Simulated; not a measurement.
# HgAg2I4, PBE0: a self-consistent calculation at fixed positions

Program: an electronic-structure code (development build), plane waves with its own PAW datasets. The cell is strained, with displaced atoms. It was generated, and needn't be a real material.

## Input

Lengths are in Å, energies in eV and positions fractional. Keys for the starting density, mixing and convergence are left out.

```yaml
crystal:
  lattice:
    - [0.13282, 6.189755, -0.174469]
    - [6.208268, 0.13282, -0.08737]
    - [3.257907, 3.335742, -6.580591]
  atoms:
    - { symbol: Hg, position: [0.009412, 0.9875, 0.024567] }
    - { symbol: Ag, position: [0.508553, 0.493487, 0.021124] }
    - { symbol: I, position: [0.381687, 0.380212, 0.764698] }
    - { symbol: I, position: [0.61017, 0.120224, 0.253022] }
    - { symbol: I, position: [0.879053, 0.866157, 0.748952] }
    - { symbol: I, position: [0.12917, 0.63193, 0.242583] }
    - { symbol: Ag, position: [0.742077, 0.257063, 0.514962] }
kpoints:
  mp_grid: { grid: [2, 2, 2], shift: [0, 0, 0] }
magnetization:
  spin_polarized: false
scf:
  occupations: { method: fermi_dirac, width: 0.0115 }
hamiltonian:
  pseudopotentials: { kind: paw }
  xc: pbe0
basis:
  ecutwfc: 420
```

## Result

The hybrid ran on the mesh above. Its free energy and density were then corrected to a 4×3×3 mesh, by adding the change that a PBE run showed between the two meshes.

- Free energy: -59068.5496 eV per cell, -8438.3642 eV per atom (its zero depends on the PAW datasets)
- Valence electrons: 126
- k-points at the start of the run: 8
- Spin: not polarised

Electrons near each atom are the smooth valence density's integral over a sphere (radii in Å: Hg 1.40, Ag 1.40, I 1.40). The spheres may overlap, only waves up to 11 Å⁻¹ are summed, and the values aren't ionic charges.

| Atom | Electrons |
|---|---|
| Hg 1 | 18.68 |
| Ag 2 | 18.23 |
| I 3 | 15.18 |
| I 4 | 15.19 |
| I 5 | 15.15 |
| I 6 | 15.26 |
| Ag 7 | 18.10 |

Long-wave Fourier components of the smooth valence density, as its integral over the cell times exp(-iG·r), in electrons:

| h k l | d, Å | Re | Im |
|---|---|---|---|
| 0 0 1 | 6.441 | 19.2 | -3.36 |
| 1 0 1 | 5.693 | -2.22 | -17.8 |
| 0 1 1 | 5.646 | 0.87 | 14.8 |
| 0 1 0 | 5.533 | -0.46 | -14.3 |
| 1 0 0 | 5.457 | -1.73 | 15.4 |
| 1 1 1 | 4.472 | 15.5 | -0.25 |
| 1 -1 0 | 4.289 | 15.3 | -7.24 |
| 1 1 2 | 3.777 | 41.0 | -58.3 |
| 1 0 2 | 3.619 | 3.13 | 11.3 |
| 1 -1 1 | 3.603 | 42.4 | 39.1 |
| 1 1 0 | 3.577 | 42.3 | 46.3 |
| 0 1 2 | 3.574 | -0.71 | -15.7 |
| 1 -1 -1 | 3.538 | 42.5 | -42.4 |
| 0 1 -1 | 3.488 | -2.08 | 15.7 |

This state isn't known to be the ground state.
